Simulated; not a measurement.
# O8P2Cu2, a composed functional: a self-consistent calculation at fixed positions

Program: an electronic-structure code (development build), plane waves with its own PAW datasets. The cell is a known structure type with other elements put in, at an estimated volume. It was generated, and needn't be a real material.

## Input

Lengths are in Å, energies in eV and positions fractional. Keys for the starting density, mixing and convergence are left out.

```yaml
crystal:
  lattice:
    - [2.47866742, 3.66616846, 0.0]
    - [2.47866742, -3.66616846, 0.0]
    - [0.0, 0.0, -6.31994891]
  atoms:
    - { symbol: O, position: [0.715, 0.765, 0.75] }
    - { symbol: O, position: [0.285, 0.235, 0.25] }
    - { symbol: O, position: [0.765, 0.715, 0.25] }
    - { symbol: O, position: [0.235, 0.285, 0.75] }
    - { symbol: P, position: [0.36, 0.64, 0.75] }
    - { symbol: P, position: [0.64, 0.36, 0.25] }
    - { symbol: Cu, position: [0.0, 0.0, 0.0] }
    - { symbol: Cu, position: [0.0, 0.0, 0.5] }
    - { symbol: O, position: [0.246, 0.754, 0.938] }
    - { symbol: O, position: [0.754, 0.246, 0.438] }
    - { symbol: O, position: [0.754, 0.246, 0.062] }
    - { symbol: O, position: [0.246, 0.754, 0.562] }
kpoints:
  mp_grid: { grid: [5, 5, 3], shift: [0.5, 0.5, 0.0] }
magnetization:
  spin_polarized: false
scf:
  occupations: { method: fermi_dirac, width: 0.0644 }
  lower_state_search: "off"
hamiltonian:
  pseudopotentials: { kind: paw }
  xc: { exchange: { slater: 0.5, rpbe: 0.5 }, correlation: lyp }
basis:
  ecutwfc: 420
```

## Result

- Free energy: -19092.6765 eV per cell, -1591.0564 eV per atom (its zero depends on the PAW datasets)
- Energy extrapolated to zero smearing: -19092.6310 eV per cell
- Valence electrons: 96
- k-points at the start of the run: 18
- Spin: not polarised

Electrons near each atom are the smooth valence density's integral over a sphere (radii in Å: O 0.95, P 1.39, Cu 1.40). The spheres may overlap, only waves up to 11 Å⁻¹ are summed, and the values aren't ionic charges.

| Atom | Electrons |
|---|---|
| O 1 | 5.97 |
| O 2 | 5.97 |
| O 3 | 5.97 |
| O 4 | 5.97 |
| P 5 | 11.69 |
| P 6 | 11.69 |
| Cu 7 | 19.37 |
| Cu 8 | 19.37 |
| O 9 | 5.98 |
| O 10 | 5.98 |
| O 11 | 5.98 |
| O 12 | 5.98 |

Long-wave Fourier components of the smooth valence density, as its integral over the cell times exp(-iG·r), in electrons:

| h k l | d, Å | Re | Im |
|---|---|---|---|
| 0 1 0 | 4.107 | 28.0 | 0.00 |
| 1 0 0 | 4.107 | 28.0 | 0.00 |
| 1 -1 0 | 3.666 | 28.9 | 0.00 |
| 0 1 1 | 3.444 | -10.6 | 0.00 |
| 0 1 -1 | 3.444 | 10.6 | 0.00 |
| 1 0 1 | 3.444 | 10.6 | 0.00 |
| 1 0 -1 | 3.444 | -10.6 | 0.00 |
| 1 -1 1 | 3.171 | -8.73 | 0.00 |
| 1 -1 -1 | 3.171 | 8.73 | 0.00 |
| 0 0 2 | 3.160 | 20.5 | 0.00 |
| 0 1 2 | 2.504 | 28.8 | 0.00 |
| 0 1 -2 | 2.504 | 28.8 | 0.00 |
| 1 0 2 | 2.504 | 28.8 | 0.00 |
| 1 0 -2 | 2.504 | 28.8 | 0.00 |

This state isn't known to be the ground state.
